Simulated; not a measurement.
# Mn2F6, RPBE: a self-consistent calculation at fixed positions

Program: an electronic-structure code (development build), plane waves with its own PAW datasets. The cell is a known structure type with other elements put in, at an estimated volume. It was generated, and needn't be a real material.

## Input

Lengths are in Å, energies in eV and positions fractional. Keys for the starting density, mixing and convergence are left out.

```yaml
crystal:
  lattice:
    - [4.810776, 0.0, 0.0]
    - [-2.405388, 1.388752, 4.156157]
    - [2.405388, -4.166255, 0.0]
  atoms:
    - { symbol: Mn, position: [0.0, 0.0, 0.0], spin: 4.5 }
    - { symbol: Mn, position: [0.5, 0.5, 0.5], spin: -4.5 }
    - { symbol: F, position: [0.1424, 0.2499, 0.3575] }
    - { symbol: F, position: [0.3575, 0.2499, 0.75] }
    - { symbol: F, position: [0.75, 0.2499, 0.1424] }
    - { symbol: F, position: [0.8576, 0.7501, 0.6425] }
    - { symbol: F, position: [0.6425, 0.7501, 0.25] }
    - { symbol: F, position: [0.25, 0.7501, 0.8576] }
kpoints:
  mp_grid: { grid: [5, 4, 5], shift: [0.0, 0.5, 0.0] }
magnetization:
  spin_polarized: true
scf:
  occupations: { method: fermi_dirac, width: 0.0244 }
hamiltonian:
  pseudopotentials: { kind: paw }
  xc: rpbe
basis:
  ecutwfc: 420
```

## Result

- Free energy: -12670.1404 eV per cell, -1583.7675 eV per atom (its zero depends on the PAW datasets)
- Energy extrapolated to zero smearing: -12670.1400 eV per cell
- Valence electrons: 72
- k-points at the start of the run: 50
- Spin: collinear
- Total spin moment of the cell: about -8.0 μB

Electrons near each atom are the smooth valence density's integral over a sphere (radii in Å: Mn 1.40, F 0.96). The spheres may overlap, only waves up to 11 Å⁻¹ are summed, and the values aren't ionic charges. The spin moments are the program's own, from other spheres that don't overlap.

| Atom | Electrons | Spin moment, μB |
|---|---|---|
| Mn 1 | 16.58 | -3.15 |
| Mn 2 | 16.57 | -3.16 |
| F 3 | 6.85 | -0.08 |
| F 4 | 6.85 | -0.08 |
| F 5 | 6.85 | -0.08 |
| F 6 | 6.85 | -0.08 |
| F 7 | 6.85 | -0.08 |
| F 8 | 6.85 | -0.08 |

Long-wave Fourier components of the smooth valence density, as its integral over the cell times exp(-iG·r), in electrons:

| h k l | d, Å | Re | Im |
|---|---|---|---|
| 0 1 0 | 4.156 | 0.02 | 0.00 |
| 1 0 1 | 3.464 | 28.5 | 0.00 |
| 1 -1 0 | 3.464 | 28.5 | 0.00 |
| 0 1 -1 | 3.464 | 28.5 | 0.00 |
| 0 1 1 | 2.496 | 12.6 | 0.00 |
| 1 1 0 | 2.496 | 12.6 | 0.00 |
| 1 -2 1 | 2.496 | 12.7 | 0.00 |
| 1 0 -1 | 2.405 | 4.93 | 0.00 |
| 1 -1 2 | 2.405 | 4.92 | 0.00 |
| 2 -1 1 | 2.405 | 4.92 | 0.00 |
| 1 0 2 | 2.082 | 18.6 | 0.00 |
| 1 1 -1 | 2.082 | 18.6 | 0.00 |
| 1 -2 2 | 2.082 | -18.6 | 0.00 |
| 1 -1 -1 | 2.082 | -18.6 | 0.00 |

This state isn't known to be the ground state.
